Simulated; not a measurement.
# B2YIr3, r2SCAN: a self-consistent calculation at fixed positions

Program: an electronic-structure code (development build), plane waves with its own PAW datasets. The cell matches entry 1510727 of the Crystallography Open Database, at 1.011 times its volume per atom.

## Input

Lengths are in Å, energies in eV and positions fractional. Keys for the starting density, mixing and convergence are left out.

```yaml
crystal:
  lattice:
    - [2.726144, 4.716551, 0.0]
    - [2.726144, -4.716551, 0.0]
    - [0.020627, 0.0, -3.110505]
  atoms:
    - { symbol: B, position: [0.332, 0.668, 0.0] }
    - { symbol: B, position: [0.668, 0.332, 0.0] }
    - { symbol: "Y", position: [0.0, 0.0, 0.0] }
    - { symbol: Ir, position: [0.5, 0.0, 0.5] }
    - { symbol: Ir, position: [0.0, 0.5, 0.5] }
    - { symbol: Ir, position: [0.5, 0.5, 0.5] }
kpoints:
  mp_grid: { grid: [4, 4, 6], shift: [0.0, 0.0, 0.0] }
magnetization:
  spin_polarized: false
scf:
  occupations: { method: fermi_dirac }
  lower_state_search: "off"
hamiltonian:
  pseudopotentials: { kind: paw }
  xc: r2scan
basis:
  ecutwfc: 500
```

## Result

- Free energy: -40023.5442 eV per cell, -6670.5907 eV per atom (its zero depends on the PAW datasets)
- Energy extrapolated to zero smearing: -40023.5039 eV per cell
- Valence electrons: 68
- k-points at the start of the run: 34
- Spin: not polarised

Electrons near each atom are the smooth valence density's integral over a sphere (radii in Å: B 1.15, Y 1.40, Ir 1.40). The spheres may overlap, only waves up to 11 Å⁻¹ are summed, and the values aren't ionic charges.

| Atom | Electrons |
|---|---|
| B 1 | 3.18 |
| B 2 | 3.18 |
| Y 3 | 8.90 |
| Ir 4 | 16.40 |
| Ir 5 | 16.40 |
| Ir 6 | 16.37 |

Long-wave Fourier components of the smooth valence density, as its integral over the cell times exp(-iG·r), in electrons:

| h k l | d, Å | Re | Im |
|---|---|---|---|
| 0 1 0 | 4.720 | -7.89 | 0.00 |
| 1 0 0 | 4.720 | -7.89 | 0.00 |
| 1 -1 0 | 4.717 | -7.98 | 0.00 |
| 0 0 1 | 3.111 | -22.6 | 0.00 |
| 1 1 0 | 2.726 | -2.33 | 0.00 |
| 1 -2 0 | 2.724 | -2.32 | 0.00 |
| 2 -1 0 | 2.724 | -2.32 | 0.00 |
| 0 1 1 | 2.604 | 11.8 | 0.00 |
| 1 0 1 | 2.604 | 11.8 | 0.00 |
| 1 -1 1 | 2.597 | 11.7 | 0.00 |
| 1 -1 -1 | 2.597 | 11.7 | 0.00 |
| 0 1 -1 | 2.591 | 11.7 | 0.00 |
| 1 0 -1 | 2.591 | 11.7 | 0.00 |
| 0 2 0 | 2.360 | 25.2 | 0.00 |

This state isn't known to be the ground state.
